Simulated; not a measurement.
# Si6MgPd, PBE: a self-consistent calculation at fixed positions

Program: an electronic-structure code (development build), plane waves with its own PAW datasets. The cell is a known structure type with other elements put in, at an estimated volume. It was generated, and needn't be a real material.

## Input

Lengths are in Å, energies in eV and positions fractional. Keys for the starting density, mixing and convergence are left out.

```yaml
crystal:
  lattice:
    - [2.699543, 4.675739, 0.0]
    - [-2.699543, 4.675739, 0.0]
    - [0.0, -3.117159, 4.871461]
  atoms:
    - { symbol: Si, position: [0.244, 0.624, 0.775] }
    - { symbol: Si, position: [0.907, 0.244, 0.775] }
    - { symbol: Si, position: [0.624, 0.907, 0.775] }
    - { symbol: Si, position: [0.756, 0.376, 0.225] }
    - { symbol: Si, position: [0.093, 0.756, 0.225] }
    - { symbol: Si, position: [0.376, 0.093, 0.225] }
    - { symbol: Mg, position: [0.5, 0.5, 0.5] }
    - { symbol: Pd, position: [0.0, 0.0, 0.0] }
kpoints:
  mp_grid: { grid: [4, 4, 4], shift: [0.0, 0.0, 0.0] }
magnetization:
  spin_polarized: false
scf:
  occupations: { method: fermi_dirac, width: 0.0365 }
  lower_state_search: "off"
hamiltonian:
  pseudopotentials: { kind: paw }
  xc: pbe
basis:
  ecutwfc: 420
```

## Result

- Free energy: -12694.7074 eV per cell, -1586.8384 eV per atom (its zero depends on the PAW datasets)
- Energy extrapolated to zero smearing: -12694.6990 eV per cell
- Valence electrons: 52
- k-points at the start of the run: 14
- Spin: not polarised

Electrons near each atom are the smooth valence density's integral over a sphere (radii in Å: Si 1.40, Mg 1.40, Pd 1.40). The spheres may overlap, only waves up to 11 Å⁻¹ are summed, and the values aren't ionic charges.

| Atom | Electrons |
|---|---|
| Si 1 | 3.94 |
| Si 2 | 3.94 |
| Si 3 | 3.94 |
| Si 4 | 3.94 |
| Si 5 | 3.94 |
| Si 6 | 3.94 |
| Mg 7 | 10.38 |
| Pd 8 | 19.52 |

Long-wave Fourier components of the smooth valence density, as its integral over the cell times exp(-iG·r), in electrons:

| h k l | d, Å | Re | Im |
|---|---|---|---|
| 0 0 1 | 4.872 | 8.69 | 0.00 |
| 0 1 0 | 4.453 | 6.81 | 0.00 |
| 1 1 -1 | 4.453 | 6.81 | 0.00 |
| 1 0 0 | 4.453 | 6.81 | 0.00 |
| 0 1 -1 | 3.938 | 22.8 | 0.00 |
| 1 0 -1 | 3.938 | 22.8 | 0.00 |
| 1 1 0 | 3.938 | 22.8 | 0.00 |
| 1 1 -2 | 2.879 | 17.8 | 0.00 |
| 0 1 1 | 2.879 | 17.8 | 0.00 |
| 1 0 1 | 2.879 | 17.8 | 0.00 |
| 1 2 -1 | 2.700 | 15.4 | 0.00 |
| 1 -1 0 | 2.700 | 15.4 | 0.00 |
| 2 1 -1 | 2.700 | 15.4 | 0.00 |
| 0 1 -2 | 2.478 | 3.26 | 0.00 |

This state isn't known to be the ground state.
